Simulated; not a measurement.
# F6MnCs2, PBE +U: a self-consistent calculation at fixed positions

Program: an electronic-structure code (development build), plane waves with its own PAW datasets. The cell is a known structure type with other elements put in, at an estimated volume. It was generated, and needn't be a real material.

## Input

Lengths are in Å, energies in eV and positions fractional. Keys for the starting density, mixing and convergence are left out.

```yaml
crystal:
  lattice:
    - [0.0, 4.50036158, 4.50036158]
    - [4.50036158, 0.0, 4.50036158]
    - [4.50036158, 4.50036158, 0.0]
  atoms:
    - { symbol: F, position: [0.79, 0.21, 0.21], spin: 0.0 }
    - { symbol: F, position: [0.21, 0.79, 0.21], spin: 0.0 }
    - { symbol: F, position: [0.21, 0.79, 0.79], spin: 0.0 }
    - { symbol: F, position: [0.79, 0.21, 0.79], spin: 0.0 }
    - { symbol: F, position: [0.21, 0.21, 0.79], spin: 0.0 }
    - { symbol: F, position: [0.79, 0.79, 0.21], spin: 0.0 }
    - { symbol: Mn, position: [0.0, 0.0, 0.0], spin: 4.5 }
    - { symbol: Cs, position: [0.25, 0.25, 0.25], spin: 0.0 }
    - { symbol: Cs, position: [0.75, 0.75, 0.75], spin: 0.0 }
kpoints:
  mp_grid: { grid: [4, 4, 4], shift: [0.0, 0.0, 0.0] }
magnetization:
  spin_polarized: true
scf:
  occupations: { method: cold, width: 0.1914 }
  lower_state_search: "off"
hamiltonian:
  pseudopotentials: { kind: paw }
  xc: pbe
  hubbard:
    projectors: all-electron-ortho-atomic
    sites: [{ species: Mn, l: d, u_eff: 4.06 }]
basis:
  ecutwfc: 420
```

## Result

- Free energy: -20095.7497 eV per cell, -2232.8611 eV per atom (its zero depends on the PAW datasets)
- Energy extrapolated to zero smearing: -20095.7497 eV per cell
- Valence electrons: 75
- k-points at the start of the run: 8
- Spin: collinear
- Total spin moment of the cell: about 3.0 μB

Electrons near each atom are the smooth valence density's integral over a sphere (radii in Å: F 0.96, Mn 1.40, Cs 1.40). The spheres may overlap, only waves up to 11 Å⁻¹ are summed, and the values aren't ionic charges. The spin moments are the program's own, from other spheres that don't overlap.

| Atom | Electrons | Spin moment, μB |
|---|---|---|
| F 1 | 6.67 | -0.02 |
| F 2 | 6.67 | -0.02 |
| F 3 | 6.67 | -0.02 |
| F 4 | 6.67 | -0.02 |
| F 5 | 6.67 | -0.02 |
| F 6 | 6.67 | -0.02 |
| Mn 7 | 15.46 | 2.71 |
| Cs 8 | 6.70 | 0.00 |
| Cs 9 | 6.70 | 0.00 |

Eigenvalues of the Hubbard occupation matrices (spin up; spin down):

- Mn 7 3d: 0.47 0.47 0.99 0.99 0.99; 0.11 0.11 0.11 0.28 0.28

Long-wave Fourier components of the smooth valence density, as its integral over the cell times exp(-iG·r), in electrons:

| h k l | d, Å | Re | Im |
|---|---|---|---|
| 0 0 1 | 5.197 | 22.4 | 0.00 |
| 0 1 0 | 5.197 | 22.4 | 0.00 |
| 1 0 0 | 5.197 | 22.4 | 0.00 |
| 1 1 1 | 5.197 | 22.4 | 0.00 |
| 0 1 1 | 4.500 | 15.7 | 0.00 |
| 1 0 1 | 4.500 | 15.7 | 0.00 |
| 1 1 0 | 4.500 | 15.7 | 0.00 |
| 1 2 1 | 3.182 | 8.59 | 0.00 |
| 2 1 1 | 3.182 | 8.59 | 0.00 |
| 0 1 -1 | 3.182 | 8.59 | 0.00 |
| 1 0 -1 | 3.182 | 8.59 | 0.00 |
| 1 1 2 | 3.182 | 8.59 | 0.00 |
| 1 -1 0 | 3.182 | 8.59 | 0.00 |
| 0 1 2 | 2.714 | 7.49 | 0.00 |

This state isn't known to be the ground state.
